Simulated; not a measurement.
# Th2Pd4Ge4, PBE: a self-consistent calculation at fixed positions

Program: an electronic-structure code (development build), plane waves with its own PAW datasets. The cell is strained, with displaced atoms. It was generated, and needn't be a real material.

## Input

Lengths are in Å, energies in eV and positions fractional. Keys for the starting density, mixing and convergence are left out.

```yaml
crystal:
  lattice:
    - [-2.06793, 2.128172, 5.024704]
    - [4.24273, 0.024145, 0.035164]
    - [2.116221, 6.407195, -5.013818]
  atoms:
    - { symbol: Th, position: [0.002782, 0.994648, 0.000216] }
    - { symbol: Th, position: [0.504068, 0.000748, 0.499449] }
    - { symbol: Pd, position: [0.129283, 0.252056, 0.630678] }
    - { symbol: Pd, position: [0.623847, 0.247058, 0.125787] }
    - { symbol: Pd, position: [0.37666, 0.744001, 0.877388] }
    - { symbol: Pd, position: [0.871646, 0.753577, 0.36675] }
    - { symbol: Ge, position: [0.063357, 0.3787, 0.311104] }
    - { symbol: Ge, position: [0.559493, 0.368427, 0.810678] }
    - { symbol: Ge, position: [0.433719, 0.634391, 0.186307] }
    - { symbol: Ge, position: [0.937071, 0.6332, 0.688798] }
kpoints:
  mp_grid: { grid: [4, 5, 3], shift: [0.0, 0.0, 0.0] }
magnetization:
  spin_polarized: false
scf:
  occupations: { method: fermi_dirac }
  lower_state_search: "off"
hamiltonian:
  pseudopotentials: { kind: paw }
  xc: pbe
basis:
  ecutwfc: 420
```

## Result

- Free energy: -71546.4252 eV per cell, -7154.6425 eV per atom (its zero depends on the PAW datasets)
- Energy extrapolated to zero smearing: -71546.3534 eV per cell
- Valence electrons: 152
- k-points at the start of the run: 31
- Spin: not polarised

Electrons near each atom are the smooth valence density's integral over a sphere (radii in Å: Th 1.40, Pd 1.40, Ge 1.40). The spheres may overlap, only waves up to 11 Å⁻¹ are summed, and the values aren't ionic charges.

| Atom | Electrons |
|---|---|
| Th 1 | 8.50 |
| Th 2 | 8.49 |
| Pd 3 | 17.62 |
| Pd 4 | 17.63 |
| Pd 5 | 17.63 |
| Pd 6 | 17.62 |
| Ge 7 | 13.37 |
| Ge 8 | 13.39 |
| Ge 9 | 13.42 |
| Ge 10 | 13.34 |

Long-wave Fourier components of the smooth valence density, as its integral over the cell times exp(-iG·r), in electrons:

| h k l | d, Å | Re | Im |
|---|---|---|---|
| 0 0 1 | 7.853 | 1.34 | -0.38 |
| 1 0 0 | 5.285 | -0.72 | -0.47 |
| 1 0 -1 | 5.039 | -45.2 | -0.27 |
| 1 0 1 | 3.933 | -17.9 | -0.70 |
| 0 1 0 | 3.933 | -18.5 | 0.88 |
| 0 0 2 | 3.926 | -21.9 | -0.33 |
| 1 -1 -1 | 3.887 | -19.9 | -1.36 |
| 0 1 1 | 3.760 | 1.25 | -0.02 |
| 1 -1 0 | 3.708 | 0.21 | 0.61 |
| 1 0 -2 | 3.642 | -1.37 | -0.50 |
| 0 1 -1 | 3.315 | -1.44 | 0.99 |
| 1 -1 -2 | 3.296 | -0.69 | 0.21 |
| 0 1 2 | 3.026 | -0.51 | -0.55 |
| 1 -1 1 | 2.992 | -0.55 | 1.61 |

This state isn't known to be the ground state.
